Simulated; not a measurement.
# K2Cd8Si6, a composed functional: a self-consistent calculation at fixed positions

Program: an electronic-structure code (development build), plane waves with its own PAW datasets. The cell is a slab in vacuum. It was generated, and needn't be a real material.

## Input

Lengths are in Å, energies in eV and positions fractional. Keys for the starting density, mixing and convergence are left out.

```yaml
crystal:
  lattice:
    - [12.14234, 0.0, 0.0]
    - [-0.802087, 4.237369, 0.0]
    - [0.0, 0.0, 16.999824]
  atoms:
    - { symbol: K, position: [0.527636, 0.265443, 0.11809] }
    - { symbol: K, position: [0.565255, 0.779563, 0.336431] }
    - { symbol: Cd, position: [0.302055, 0.661149, 0.210366] }
    - { symbol: Cd, position: [0.336046, 0.234163, 0.411251] }
    - { symbol: Cd, position: [0.756036, 0.851542, 0.039624] }
    - { symbol: Cd, position: [0.776898, 0.422702, 0.26511] }
    - { symbol: Cd, position: [0.933782, 0.958475, 0.164361] }
    - { symbol: Cd, position: [0.992837, 0.505795, 0.378839] }
    - { symbol: Cd, position: [0.134569, 0.565873, 0.076139] }
    - { symbol: Cd, position: [0.113826, 0.074204, 0.28104] }
    - { symbol: Si, position: [0.722771, 0.821374, 0.179625] }
    - { symbol: Si, position: [0.747336, 0.373974, 0.406829] }
    - { symbol: Si, position: [0.316188, 0.662221, 0.055264] }
    - { symbol: Si, position: [0.374134, 0.183204, 0.265712] }
    - { symbol: Si, position: [0.004017, 0.021568, 0.00695] }
    - { symbol: Si, position: [0.042242, 0.484882, 0.223462] }
kpoints:
  mp_grid: { grid: [2, 4, 1], shift: [0.0, 0.0, 0.0] }
magnetization:
  spin_polarized: false
scf:
  occupations: { method: fermi_dirac }
  lower_state_search: "off"
hamiltonian:
  pseudopotentials: { kind: paw }
  xc:
    exchange: { pbe: { weight: 1.0, kappa: 0.913, mu: 0.1345 } }
    correlation: lyp
basis:
  ecutwfc: 420
```

## Result

- Free energy: -72213.5331 eV per cell, -4513.3458 eV per atom (its zero depends on the PAW datasets)
- Energy extrapolated to zero smearing: -72213.3683 eV per cell
- Valence electrons: 202
- k-points at the start of the run: 6
- Spin: not polarised

Electrons near each atom are the smooth valence density's integral over a sphere (radii in Å: K 1.40, Cd 1.40, Si 1.40). The spheres may overlap, only waves up to 11 Å⁻¹ are summed, and the values aren't ionic charges.

| Atom | Electrons |
|---|---|
| K 1 | 7.86 |
| K 2 | 7.87 |
| Cd 3 | 18.92 |
| Cd 4 | 18.66 |
| Cd 5 | 18.74 |
| Cd 6 | 18.93 |
| Cd 7 | 18.89 |
| Cd 8 | 18.65 |
| Cd 9 | 18.97 |
| Cd 10 | 18.87 |
| Si 11 | 3.33 |
| Si 12 | 2.90 |
| Si 13 | 3.18 |
| Si 14 | 3.24 |
| Si 15 | 2.77 |
| Si 16 | 3.37 |

Long-wave Fourier components of the smooth valence density, as its integral over the cell times exp(-iG·r), in electrons:

| h k l | d, Å | Re | Im |
|---|---|---|---|
| 0 0 1 | 17.000 | 23.0 | -141 |
| 1 0 0 | 11.931 | 38.7 | -9.84 |
| 1 0 1 | 9.766 | 1.54 | -14.4 |
| 1 0 -1 | 9.766 | 21.5 | 42.2 |
| 0 0 2 | 8.500 | -29.5 | -6.91 |
| 1 0 2 | 6.923 | -3.06 | -0.68 |
| 1 0 -2 | 6.923 | -16.4 | 10.8 |
| 2 0 0 | 5.965 | -17.3 | 7.81 |
| 0 0 3 | 5.667 | 17.9 | -22.2 |
| 2 0 1 | 5.629 | -8.85 | -6.11 |
| 2 0 -1 | 5.629 | -22.5 | -22.8 |
| 1 0 3 | 5.119 | 0.45 | 10.6 |
| 1 0 -3 | 5.119 | 13.2 | 11.2 |
| 2 0 2 | 4.883 | -5.75 | 6.88 |

This state isn't known to be the ground state.
